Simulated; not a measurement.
# YCo5, r2SCAN: a self-consistent calculation at fixed positions

Program: an electronic-structure code (development build), plane waves with its own PAW datasets. The cell matches entry 2311046 of the Crystallography Open Database, at 0.971 times its volume per atom.

## Input

Lengths are in Å, energies in eV and positions fractional. Keys for the starting density, mixing and convergence are left out.

```yaml
crystal:
  lattice:
    - [2.43956, 4.225439, 0.0]
    - [-2.43956, 4.225439, 0.0]
    - [0.0, 0.0, 3.952404]
  atoms:
    - { symbol: "Y", position: [0.0, 0.0, 0.0] }
    - { symbol: Co, position: [0.5, 0.5, 0.5] }
    - { symbol: Co, position: [0.5, 0.0, 0.5] }
    - { symbol: Co, position: [0.0, 0.5, 0.5] }
    - { symbol: Co, position: [0.3333, 0.3334, 0.0] }
    - { symbol: Co, position: [0.6666, 0.6667, 0.0] }
kpoints:
  mp_grid: { grid: [4, 4, 5], shift: [0.0, 0.0, 0.5] }
magnetization:
  spin_polarized: false
scf:
  occupations: { method: fermi_dirac }
  lower_state_search: "off"
hamiltonian:
  pseudopotentials: { kind: paw }
  xc: r2scan
basis:
  ecutwfc: 500
```

## Result

- Free energy: -29515.8887 eV per cell, -4919.3148 eV per atom (its zero depends on the PAW datasets)
- Energy extrapolated to zero smearing: -29515.6746 eV per cell
- Valence electrons: 96
- k-points at the start of the run: 21
- Spin: not polarised

Electrons near each atom are the smooth valence density's integral over a sphere (radii in Å: Y 1.40, Co 1.39). The spheres may overlap, only waves up to 11 Å⁻¹ are summed, and the values aren't ionic charges.

| Atom | Electrons |
|---|---|
| Y 1 | 8.96 |
| Co 2 | 17.01 |
| Co 3 | 17.01 |
| Co 4 | 17.01 |
| Co 5 | 16.99 |
| Co 6 | 16.99 |

Long-wave Fourier components of the smooth valence density, as its integral over the cell times exp(-iG·r), in electrons:

| h k l | d, Å | Re | Im |
|---|---|---|---|
| 0 1 0 | 4.225 | -21.7 | 0.00 |
| 1 0 0 | 4.225 | -21.7 | 0.00 |
| 1 1 0 | 4.225 | -21.7 | 0.00 |
| 0 0 1 | 3.952 | -7.23 | 0.00 |
| 0 1 1 | 2.886 | 4.99 | 0.00 |
| 0 1 -1 | 2.886 | 4.99 | 0.00 |
| 1 0 1 | 2.886 | 4.99 | 0.00 |
| 1 0 -1 | 2.886 | 4.99 | 0.00 |
| 1 1 1 | 2.886 | 5.00 | 0.00 |
| 1 1 -1 | 2.886 | 5.00 | 0.00 |
| 1 -1 0 | 2.440 | 15.0 | 0.01 |
| 1 2 0 | 2.440 | 15.0 | -0.01 |
| 2 1 0 | 2.440 | 15.0 | 0.01 |
| 0 2 0 | 2.113 | 23.1 | 0.01 |

This state isn't known to be the ground state.
